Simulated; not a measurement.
# La4Bi4, HSE06: a self-consistent calculation at fixed positions

Program: an electronic-structure code (development build), plane waves with its own PAW datasets. The cell is strained, with displaced atoms. It was generated, and needn't be a real material.

## Input

Lengths are in Å, energies in eV and positions fractional. Keys for the starting density, mixing and convergence are left out.

```yaml
crystal:
  lattice:
    - [-3.280043, -0.006499, 3.293969]
    - [3.258385, -6.582673, 3.285308]
    - [3.250801, 6.562093, 3.251731]
  atoms:
    - { symbol: La, position: [0.954871, 0.989135, 0.028078] }
    - { symbol: La, position: [0.059348, 0.505028, 0.515871] }
    - { symbol: La, position: [0.5, 0.993931, 0.509331] }
    - { symbol: La, position: [0.545211, 0.489954, 0.016628] }
    - { symbol: Bi, position: [0.938247, 0.228852, 0.755073] }
    - { symbol: Bi, position: [0.939905, 0.780395, 0.241867] }
    - { symbol: Bi, position: [0.509709, 0.265297, 0.279721] }
    - { symbol: Bi, position: [0.438717, 0.735898, 0.762006] }
kpoints:
  mp_grid: { grid: [2, 2, 2], shift: [0, 0, 0] }
magnetization:
  spin_polarized: false
scf:
  occupations: { method: fermi_dirac }
hamiltonian:
  pseudopotentials: { kind: paw }
  xc: hse06
basis:
  ecutwfc: 420
```

## Result

The hybrid ran on the mesh above. Its free energy and density were then corrected to a 4×3×3 mesh, by adding the change that a PBE run showed between the two meshes.

- Free energy: -74627.3548 eV per cell, -9328.4193 eV per atom (its zero depends on the PAW datasets)
- Valence electrons: 104
- k-points at the start of the run: 8
- Spin: not polarised

Electrons near each atom are the smooth valence density's integral over a sphere (radii in Å: La 1.40, Bi 1.40). The spheres may overlap, only waves up to 11 Å⁻¹ are summed, and the values aren't ionic charges.

| Atom | Electrons |
|---|---|
| La 1 | 8.20 |
| La 2 | 8.19 |
| La 3 | 8.16 |
| La 4 | 8.15 |
| Bi 5 | 13.10 |
| Bi 6 | 13.21 |
| Bi 7 | 13.12 |
| Bi 8 | 13.13 |

Long-wave Fourier components of the smooth valence density, as its integral over the cell times exp(-iG·r), in electrons:

| h k l | d, Å | Re | Im |
|---|---|---|---|
| 0 1 0 | 7.567 | 1.86 | 0.54 |
| 0 0 1 | 7.535 | -0.49 | -0.87 |
| 0 1 -1 | 6.572 | 0.25 | 4.72 |
| 1 0 0 | 4.649 | -1.26 | 6.29 |
| 0 1 1 | 4.612 | 0.20 | 1.37 |
| 1 1 0 | 3.970 | 9.50 | 5.05 |
| 0 2 -1 | 3.965 | -10.4 | 2.33 |
| 1 0 1 | 3.960 | 7.41 | 5.60 |
| 1 0 -1 | 3.953 | -2.70 | 4.92 |
| 1 -1 0 | 3.952 | 0.18 | 2.28 |
| 0 1 -2 | 3.951 | -5.65 | 0.89 |
| 1 1 -1 | 3.800 | -15.7 | -11.1 |
| 1 -1 1 | 3.790 | -16.3 | -13.8 |
| 0 2 0 | 3.783 | -16.3 | 2.77 |

This state isn't known to be the ground state.
